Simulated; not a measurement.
# Ge2I, r2SCAN with spin-orbit coupling: a self-consistent calculation at fixed positions

Program: an electronic-structure code (development build), plane waves with its own PAW datasets. The cell is a known structure type with other elements put in, at an estimated volume. It was generated, and needn't be a real material.

## Input

Lengths are in Å, energies in eV and positions fractional. Keys for the starting density, mixing and convergence are left out.

```yaml
crystal:
  lattice:
    - [4.523304, 0.0, 0.0]
    - [-2.261652, 3.917297, 0.0]
    - [0.0, 0.0, 4.409605]
  atoms:
    - { symbol: Ge, position: [0.3333, 0.6667, 0.5] }
    - { symbol: Ge, position: [0.6666, 0.3333, 0.5] }
    - { symbol: I, position: [0.0, 0.0, 0.0] }
kpoints:
  mp_grid: { grid: [5, 5, 4], shift: [0.0, 0.0, 0.0] }
magnetization:
  noncollinear: true
  spin_orbit: true
scf:
  occupations: { method: gaussian, width: 0.0254 }
hamiltonian:
  pseudopotentials: { kind: paw_fr }
  xc: r2scan
basis:
  ecutwfc: 500
```

## Result

- Free energy: -16115.0874 eV per cell, -5371.6958 eV per atom (its zero depends on the PAW datasets)
- Energy extrapolated to zero smearing: -16115.0870 eV per cell
- Valence electrons: 45
- k-points at the start of the run: 27
- Spin: spinor wavefunctions, with every site's spin moment under 0.01 μB

Electrons near each atom are the smooth valence density's integral over a sphere (radii in Å: Ge 1.40, I 1.40). The spheres may overlap, only waves up to 11 Å⁻¹ are summed, and the values aren't ionic charges.

| Atom | Electrons |
|---|---|
| Ge 1 | 12.71 |
| Ge 2 | 12.71 |
| I 3 | 14.98 |

Long-wave Fourier components of the smooth valence density, as its integral over the cell times exp(-iG·r), in electrons:

| h k l | d, Å | Re | Im |
|---|---|---|---|
| 0 0 1 | 4.410 | -9.89 | 0.00 |
| 0 1 0 | 3.917 | 1.30 | 0.00 |
| 1 0 0 | 3.917 | 1.29 | 0.00 |
| 1 -1 0 | 3.917 | 1.29 | 0.00 |
| 0 1 1 | 2.929 | 19.4 | 0.00 |
| 0 1 -1 | 2.929 | 19.4 | 0.00 |
| 1 0 1 | 2.929 | 19.4 | 0.00 |
| 1 0 -1 | 2.929 | 19.4 | 0.00 |
| 1 -1 1 | 2.929 | 19.4 | 0.00 |
| 1 -1 -1 | 2.929 | 19.4 | 0.00 |
| 1 1 0 | 2.262 | 23.4 | 0.00 |
| 1 -2 0 | 2.262 | 23.4 | 0.00 |
| 2 -1 0 | 2.262 | 23.4 | 0.01 |
| 0 0 2 | 2.205 | 23.3 | 0.00 |

This state isn't known to be the ground state.
